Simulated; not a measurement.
# Be2O2, a composed functional: a self-consistent calculation at fixed positions

Program: an electronic-structure code (development build), plane waves with its own PAW datasets. The cell matches entry 9014267 of the Crystallography Open Database, at 0.996 times its volume per atom.

## Input

Lengths are in Å, energies in eV and positions fractional. Keys for the starting density, mixing and convergence are left out.

```yaml
crystal:
  lattice:
    - [2.67355, 0.0, 0.0]
    - [-1.336775, 2.315362, 0.0]
    - [0.0, 0.0, 4.338827]
  atoms:
    - { symbol: Be, position: [0.33333, 0.66667, 0.0] }
    - { symbol: Be, position: [0.66666, 0.33333, 0.5] }
    - { symbol: O, position: [0.33333, 0.66667, 0.3781] }
    - { symbol: O, position: [0.66666, 0.33333, 0.8781] }
kpoints:
  mp_grid: { grid: [5, 5, 3], shift: [0, 0, 0] }
magnetization:
  spin_polarized: false
scf:
  occupations: { method: fermi_dirac }
hamiltonian:
  pseudopotentials: { kind: paw }
  xc:
    exchange: pbe
    correlation: pbe
    exx: { coeff: 0.281, omega: 0.104 }
basis:
  ecutwfc: 420
```

## Result

The hybrid ran on the mesh above. Its free energy and density were then corrected to a 8×8×4 mesh, by adding the change that a PBE run showed between the two meshes.

- Free energy: -1326.6265 eV per cell, -331.6566 eV per atom (its zero depends on the PAW datasets)
- Valence electrons: 16
- k-points at the start of the run: 10
- Spin: not polarised

Electrons near each atom are the smooth valence density's integral over a sphere (radii in Å: Be 1.31, O 0.95). The spheres may overlap, only waves up to 11 Å⁻¹ are summed, and the values aren't ionic charges.

| Atom | Electrons |
|---|---|
| Be 1 | 4.64 |
| Be 2 | 4.64 |
| O 3 | 5.99 |
| O 4 | 5.99 |

Long-wave Fourier components of the smooth valence density, as its integral over the cell times exp(-iG·r), in electrons:

| h k l | d, Å | Re | Im |
|---|---|---|---|
| 0 1 0 | 2.315 | -3.97 | 0.00 |
| 1 0 0 | 2.315 | -3.97 | 0.00 |
| 1 -1 0 | 2.315 | -3.97 | 0.00 |
| 0 0 2 | 2.169 | 0.62 | 6.93 |
| 0 1 1 | 2.043 | 3.84 | -3.78 |
| 0 1 -1 | 2.043 | -3.84 | -3.78 |
| 1 0 1 | 2.043 | -3.84 | 3.78 |
| 1 0 -1 | 2.043 | 3.84 | 3.78 |
| 1 -1 1 | 2.043 | 3.84 | -3.78 |
| 1 -1 -1 | 2.043 | -3.84 | -3.78 |
| 0 1 2 | 1.583 | -0.08 | -2.04 |
| 0 1 -2 | 1.583 | -0.08 | 2.04 |
| 1 0 2 | 1.583 | -0.08 | -2.04 |
| 1 0 -2 | 1.583 | -0.08 | 2.04 |

This state isn't known to be the ground state.
